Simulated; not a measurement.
# SSr, PBE: a self-consistent calculation at fixed positions

Program: an electronic-structure code (development build), plane waves with its own PAW datasets. The cell matches entry 1538782 of the Crystallography Open Database, at 1.027 times its volume per atom.

## Input

Lengths are in Å, energies in eV and positions fractional. Keys for the starting density, mixing and convergence are left out.

```yaml
crystal:
  lattice:
    - [0.0, 3.032204, 3.032204]
    - [3.032204, 0.0, 3.032204]
    - [3.032204, 3.032204, 0.0]
  atoms:
    - { symbol: S, position: [0.0, 0.0, 0.0] }
    - { symbol: Sr, position: [0.5, 0.5, 0.5] }
kpoints:
  mp_grid: { grid: [5, 5, 5], shift: [0.0, 0.0, 0.0] }
magnetization:
  spin_polarized: false
scf:
  occupations: { method: fermi_dirac }
  lower_state_search: "off"
hamiltonian:
  pseudopotentials: { kind: paw }
  xc: pbe
basis:
  ecutwfc: 420
```

## Result

- Free energy: -4450.6134 eV per cell, -2225.3067 eV per atom (its zero depends on the PAW datasets)
- Energy extrapolated to zero smearing: -4450.6134 eV per cell
- Valence electrons: 16
- k-points at the start of the run: 10
- Spin: not polarised

Electrons near each atom are the smooth valence density's integral over a sphere (radii in Å: S 1.32, Sr 1.40). The spheres may overlap, only waves up to 11 Å⁻¹ are summed, and the values aren't ionic charges.

| Atom | Electrons |
|---|---|
| S 1 | 5.36 |
| Sr 2 | 8.03 |

Long-wave Fourier components of the smooth valence density, as its integral over the cell times exp(-iG·r), in electrons:

| h k l | d, Å | Re | Im |
|---|---|---|---|
| 0 1 0 | 3.501 | -2.03 | 0.00 |
| 1 0 0 | 3.501 | -2.03 | 0.00 |
| 1 1 1 | 3.501 | -2.03 | 0.00 |
| 0 0 1 | 3.501 | -2.03 | 0.00 |
| 0 1 1 | 3.032 | 7.48 | 0.00 |
| 1 0 1 | 3.032 | 7.48 | 0.00 |
| 1 1 0 | 3.032 | 7.48 | 0.00 |
| 1 1 2 | 2.144 | 3.76 | 0.00 |
| 1 -1 0 | 2.144 | 3.76 | 0.00 |
| 0 1 -1 | 2.144 | 3.76 | 0.00 |
| 1 0 -1 | 2.144 | 3.76 | 0.00 |
| 1 2 1 | 2.144 | 3.76 | 0.00 |
| 2 1 1 | 2.144 | 3.76 | 0.00 |
| 0 2 1 | 1.829 | -1.41 | 0.00 |

This state isn't known to be the ground state.
